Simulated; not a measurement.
# Zr6Al2Mn, PBE: a self-consistent calculation at fixed positions

Program: an electronic-structure code (development build), plane waves with its own PAW datasets. The cell is a known structure type with other elements put in, then strained and with its atoms displaced. It was generated, and needn't be a real material.

## Input

Lengths are in Å, energies in eV and positions fractional. Keys for the starting density, mixing and convergence are left out.

```yaml
crystal:
  lattice:
    - [7.89111, -0.062827, -0.116879]
    - [-3.999965, 7.008384, -0.006944]
    - [-0.049585, -0.03203, 3.366405]
  atoms:
    - { symbol: Zr, position: [0.310158, 0.025712, 0.463798] }
    - { symbol: Zr, position: [0.734705, 0.680252, 0.473727] }
    - { symbol: Zr, position: [0.018339, 0.261482, 0.503942] }
    - { symbol: Al, position: [0.356456, 0.678051, 0.510342] }
    - { symbol: Al, position: [0.683847, 0.321588, 0.565443] }
    - { symbol: Mn, position: [0.007569, 0.008728, 0.047889] }
    - { symbol: Zr, position: [0.612399, 0.01921, 0.948641] }
    - { symbol: Zr, position: [0.384593, 0.391424, 0.895432] }
    - { symbol: Zr, position: [0.997903, 0.592329, 0.960154] }
kpoints:
  mp_grid: { grid: [3, 3, 5], shift: [0.5, 0.5, 0.5] }
magnetization:
  spin_polarized: false
scf:
  occupations: { method: fermi_dirac }
  lower_state_search: "off"
hamiltonian:
  pseudopotentials: { kind: paw }
  xc: pbe
basis:
  ecutwfc: 420
```

## Result

- Free energy: -30076.6709 eV per cell, -3341.8523 eV per atom (its zero depends on the PAW datasets)
- Energy extrapolated to zero smearing: -30076.5035 eV per cell
- Valence electrons: 93
- k-points at the start of the run: 23
- Spin: not polarised

Electrons near each atom are the smooth valence density's integral over a sphere (radii in Å: Zr 1.40, Al 1.40, Mn 1.40). The spheres may overlap, only waves up to 11 Å⁻¹ are summed, and the values aren't ionic charges.

| Atom | Electrons |
|---|---|
| Zr 1 | 10.14 |
| Zr 2 | 10.07 |
| Zr 3 | 10.21 |
| Al 4 | 2.18 |
| Al 5 | 2.47 |
| Mn 6 | 14.52 |
| Zr 7 | 10.11 |
| Zr 8 | 10.12 |
| Zr 9 | 10.04 |

Long-wave Fourier components of the smooth valence density, as its integral over the cell times exp(-iG·r), in electrons:

| h k l | d, Å | Re | Im |
|---|---|---|---|
| 0 1 0 | 6.975 | 10.6 | -5.53 |
| 1 -1 0 | 6.914 | 12.5 | -2.45 |
| 1 0 0 | 6.819 | 11.8 | -0.88 |
| 1 -2 0 | 4.035 | -9.66 | 2.26 |
| 1 1 0 | 3.978 | -8.36 | -2.28 |
| 2 -1 0 | 3.944 | 1.35 | 1.15 |
| 0 2 0 | 3.488 | 16.4 | -9.10 |
| 2 -2 0 | 3.457 | 15.0 | 0.17 |
| 2 0 0 | 3.410 | 14.2 | 1.18 |
| 0 0 1 | 3.365 | 7.24 | 2.57 |
| 1 0 -1 | 3.060 | 4.83 | 5.61 |
| 0 1 -1 | 3.054 | 2.25 | 6.92 |
| 1 -1 -1 | 3.046 | 3.32 | 4.94 |
| 0 1 1 | 3.008 | 7.36 | -5.89 |

This state isn't known to be the ground state.
